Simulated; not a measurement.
# O5FBa2YRu, PBE0: a self-consistent calculation at fixed positions

Program: an electronic-structure code (development build), plane waves with its own PAW datasets. The cell is a crystal's, with a point defect. It was generated, and needn't be a real material.

## Input

Lengths are in Å, energies in eV and positions fractional. Keys for the starting density, mixing and convergence are left out.

```yaml
crystal:
  lattice:
    - [0.130486, 3.964768, 4.061819]
    - [4.091367, 0.133438, 4.058867]
    - [4.290407, 4.160856, -0.065603]
  atoms:
    - { symbol: O, position: [0.725014, 0.265113, 0.25195] }
    - { symbol: O, position: [0.279304, 0.706056, 0.268375] }
    - { symbol: O, position: [0.244957, 0.728728, 0.724156] }
    - { symbol: O, position: [0.764476, 0.264982, 0.73907] }
    - { symbol: F, position: [0.261208, 0.286328, 0.744393] }
    - { symbol: O, position: [0.786537, 0.707932, 0.247198] }
    - { symbol: Ba, position: [0.210435, 0.221787, 0.297098] }
    - { symbol: Ba, position: [0.74685, 0.75434, 0.714387] }
    - { symbol: "Y", position: [0.989578, 0.998872, 0.01893] }
    - { symbol: Ru, position: [0.485777, 0.499701, 0.504674] }
kpoints:
  mp_grid: { grid: [2, 2, 2], shift: [0, 0, 0] }
magnetization:
  spin_polarized: false
scf:
  occupations: { method: fermi_dirac, width: 0.0455 }
hamiltonian:
  pseudopotentials: { kind: paw }
  xc: pbe0
total_charge: -1
basis:
  ecutwfc: 420
```

## Result

The hybrid ran on the mesh above. Its free energy and density were then corrected to a 4×4×4 mesh, by adding the change that a PBE run showed between the two meshes.

- Free energy: -25276.7988 eV per cell, -2527.6799 eV per atom (its zero depends on the PAW datasets)
- Valence electrons: 85
- k-points at the start of the run: 8
- Spin: not polarised

Electrons near each atom are the smooth valence density's integral over a sphere (radii in Å: O 0.95, F 0.96, Ba 1.40, Y 1.40, Ru 1.40). The spheres may overlap, only waves up to 11 Å⁻¹ are summed, and the values aren't ionic charges.

| Atom | Electrons |
|---|---|
| O 1 | 5.81 |
| O 2 | 5.90 |
| O 3 | 5.83 |
| O 4 | 5.81 |
| F 5 | 6.93 |
| O 6 | 5.80 |
| Ba 7 | 7.50 |
| Ba 8 | 7.45 |
| Y 9 | 9.68 |
| Ru 10 | 16.71 |

Long-wave Fourier components of the smooth valence density, as its integral over the cell times exp(-iG·r), in electrons:

| h k l | d, Å | Re | Im |
|---|---|---|---|
| 0 0 1 | 4.877 | -10.3 | 0.26 |
| 1 1 1 | 4.774 | -7.29 | -1.86 |
| 1 0 0 | 4.571 | -3.83 | -1.28 |
| 0 1 0 | 4.568 | -9.76 | -0.94 |
| 0 1 1 | 4.115 | 19.7 | -1.52 |
| 1 1 0 | 4.092 | 18.5 | 1.77 |
| 1 0 1 | 3.986 | 19.7 | 1.42 |
| 1 1 2 | 2.986 | 13.4 | -2.10 |
| 1 0 -1 | 2.925 | 10.8 | 3.58 |
| 1 2 1 | 2.879 | 11.6 | 1.46 |
| 0 1 -1 | 2.876 | 10.9 | 0.46 |
| 2 1 1 | 2.835 | 10.3 | 10.1 |
| 1 -1 0 | 2.754 | 11.7 | 1.42 |
| 0 1 2 | 2.546 | 2.14 | 0.96 |

This state isn't known to be the ground state.
